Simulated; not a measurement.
# S12P4Ag4, a composed functional: a self-consistent calculation at fixed positions

Program: an electronic-structure code (development build), plane waves with its own PAW datasets. The cell is a slab in vacuum. It was generated, and needn't be a real material.

## Input

Lengths are in Å, energies in eV and positions fractional. Keys for the starting density, mixing and convergence are left out.

```yaml
crystal:
  lattice:
    - [6.427401, 0.0, 0.0]
    - [2.777535, -5.857872, 0.0]
    - [0.0, 0.0, 26.36154639]
  atoms:
    - { symbol: S, position: [0.818509, 0.06456, 0.43500994] }
    - { symbol: S, position: [0.418572, 0.674602, 0.64424846] }
    - { symbol: S, position: [0.836716, 0.565475, 0.35686534] }
    - { symbol: S, position: [0.467933, 0.179539, 0.56567254] }
    - { symbol: P, position: [0.106583, 0.962468, 0.46669965] }
    - { symbol: P, position: [0.735947, 0.5829, 0.67756065] }
    - { symbol: P, position: [0.558525, 0.644498, 0.32243936] }
    - { symbol: P, position: [0.157372, 0.291926, 0.53387546] }
    - { symbol: S, position: [0.195962, 0.215759, 0.45302279] }
    - { symbol: S, position: [0.857137, 0.837132, 0.66333053] }
    - { symbol: S, position: [0.406053, 0.43923, 0.33894257] }
    - { symbol: S, position: [0.041248, 0.044271, 0.54567049] }
    - { symbol: S, position: [0.32774, 0.651771, 0.45904316] }
    - { symbol: S, position: [0.98188, 0.261821, 0.6693054] }
    - { symbol: S, position: [0.279121, 0.972782, 0.33541098] }
    - { symbol: S, position: [0.944396, 0.589885, 0.54145005] }
    - { symbol: Ag, position: [0.723286, 0.714068, 0.4565826] }
    - { symbol: Ag, position: [0.352625, 0.341709, 0.66471551] }
    - { symbol: Ag, position: [0.90587, 0.917228, 0.34042673] }
    - { symbol: Ag, position: [0.557617, 0.535649, 0.55001378] }
kpoints:
  mp_grid: { grid: [3, 3, 1], shift: [0.0, 0.5, 0.0] }
magnetization:
  spin_polarized: false
scf:
  occupations: { method: fermi_dirac }
  lower_state_search: "off"
hamiltonian:
  pseudopotentials: { kind: paw }
  xc: { exchange: { rpw86: 0.44, slater: 0.56 }, correlation: pbe }
efield:
  axis: 3
  dipole_correction: true
basis:
  ecutwfc: 420
```

## Result

- Free energy: -43537.9561 eV per cell, -2176.8978 eV per atom (its zero depends on the PAW datasets)
- Energy extrapolated to zero smearing: -43537.8708 eV per cell
- Valence electrons: 168
- k-points at the start of the run: 5
- Spin: not polarised

Electrons near each atom are the smooth valence density's integral over a sphere (radii in Å: S 1.32, P 1.39, Ag 1.40). The spheres may overlap, only waves up to 11 Å⁻¹ are summed, and the values aren't ionic charges.

| Atom | Electrons |
|---|---|
| S 1 | 5.59 |
| S 2 | 5.35 |
| S 3 | 5.55 |
| S 4 | 5.40 |
| P 5 | 6.13 |
| P 6 | 5.01 |
| P 7 | 5.37 |
| P 8 | 5.91 |
| S 9 | 5.56 |
| S 10 | 5.14 |
| S 11 | 5.27 |
| S 12 | 5.51 |
| S 13 | 5.50 |
| S 14 | 5.31 |
| S 15 | 5.21 |
| S 16 | 5.65 |
| Ag 17 | 17.91 |
| Ag 18 | 17.91 |
| Ag 19 | 17.91 |
| Ag 20 | 17.91 |

Long-wave Fourier components of the smooth valence density, as the integral over the cell of the density times exp(-iG·r), in electrons:

| h k l | d, Å | Re | Im |
|---|---|---|---|
| 0 0 1 | 26.361 | -123 | 1.24 |
| 0 0 2 | 13.181 | 30.7 | -0.49 |
| 0 0 3 | 8.787 | 27.8 | -1.11 |
| 0 0 4 | 6.590 | -15.6 | 0.80 |
| 0 1 0 | 5.858 | -16.4 | 15.2 |
| 1 0 0 | 5.808 | -6.60 | 11.7 |
| 0 1 1 | 5.718 | 36.5 | -36.8 |
| 0 1 -1 | 5.718 | -8.45 | 8.89 |
| 1 0 1 | 5.672 | 21.0 | -27.6 |
| 1 0 -1 | 5.672 | -8.31 | 4.88 |
| 1 1 0 | 5.455 | 1.59 | 3.13 |
| 0 1 2 | 5.353 | -35.3 | 38.4 |
| 0 1 -2 | 5.353 | 17.0 | -16.6 |
| 1 1 1 | 5.342 | -1.40 | -1.66 |

This state isn't known to be the ground state.
